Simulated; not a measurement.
# Ca2H2I2Re, PBE with spin-orbit coupling: a self-consistent calculation at fixed positions

Program: an electronic-structure code (development build), plane waves with its own PAW datasets. The cell is a crystal's, with a point defect. It was generated, and needn't be a real material.

## Input

Lengths are in Å, energies in eV and positions fractional. Keys for the starting density, mixing and convergence are left out.

```yaml
crystal:
  lattice:
    - [4.082124, -0.011591, 0.011797]
    - [-0.011591, 4.101933, -0.00106]
    - [0.025908, -0.002329, 8.924317]
  atoms:
    - { symbol: Ca, position: [0.985815, 0.482403, 0.157749] }
    - { symbol: Ca, position: [0.506407, 0.029502, 0.829006] }
    - { symbol: H, position: [0.979965, 0.015498, 0.012086] }
    - { symbol: H, position: [0.54198, 0.468027, 0.004194] }
    - { symbol: I, position: [0.997971, 0.529215, 0.68935] }
    - { symbol: I, position: [0.562395, 0.027172, 0.319191] }
    - { symbol: Re, position: [0.447295, 0.489641, 0.473372], spin: 2, spin_axis: [0.0029, -0.00026, 1.0] }
kpoints:
  mp_grid: { grid: [5, 5, 2], shift: [0.0, 0.0, 0.5] }
magnetization:
  noncollinear: true
  spin_orbit: true
scf:
  occupations: { method: fermi_dirac, width: 0.0235 }
hamiltonian:
  pseudopotentials: { kind: paw_fr }
  xc: pbe
basis:
  ecutwfc: 420
```

## Result

- Free energy: -29591.7230 eV per cell, -4227.3890 eV per atom (its zero depends on the PAW datasets)
- Energy extrapolated to zero smearing: -29591.7197 eV per cell
- Valence electrons: 71
- k-points at the start of the run: 50
- Spin: spinor wavefunctions
- Total spin moment of the cell: about (-0.3, -0.3, 0.0) μB

Electrons near each atom are the smooth valence density's integral over a sphere (radii in Å: Ca 1.40, H 0.66, I 1.40, Re 1.40). The spheres may overlap, only waves up to 11 Å⁻¹ are summed, and the values aren't ionic charges. The spin moments are the program's own, under a smooth weight round each atom that overlaps its neighbours', so an atom can show some of a neighbour's spin and they needn't add up to the total.

| Atom | Electrons | Spin moment (x, y, z), μB |
|---|---|---|
| Ca 1 | 8.46 | 0.00, 0.00, 0.00 |
| Ca 2 | 8.39 | 0.00, 0.00, 0.00 |
| H 3 | 0.62 | 0.00, 0.00, 0.00 |
| H 4 | 0.63 | 0.00, 0.00, 0.00 |
| I 5 | 15.21 | -0.01, -0.01, 0.00 |
| I 6 | 15.39 | -0.01, -0.01, 0.00 |
| Re 7 | 13.73 | -0.15, -0.19, 0.01 |

Long-wave Fourier components of the smooth valence density, as its integral over the cell times exp(-iG·r), in electrons:

| h k l | d, Å | Re | Im |
|---|---|---|---|
| 0 0 1 | 8.924 | -15.0 | -1.75 |
| 0 0 2 | 4.462 | -12.2 | 3.98 |
| 0 1 0 | 4.102 | -10.8 | -2.92 |
| 1 0 0 | 4.082 | -9.10 | 2.71 |
| 0 1 -1 | 3.728 | 12.3 | 8.04 |
| 0 1 1 | 3.726 | 5.33 | -9.13 |
| 1 0 1 | 3.720 | 13.7 | 13.3 |
| 1 0 -1 | 3.704 | 6.36 | -9.14 |
| 1 0 2 | 3.021 | -9.54 | -31.7 |
| 0 1 -2 | 3.021 | -10.8 | -21.5 |
| 0 1 2 | 3.019 | -4.74 | 21.1 |
| 1 0 -2 | 3.003 | -6.23 | 21.4 |
| 0 0 3 | 2.975 | 2.16 | -7.18 |
| 1 -1 0 | 2.902 | -20.9 | 1.46 |

This state isn't known to be the ground state.
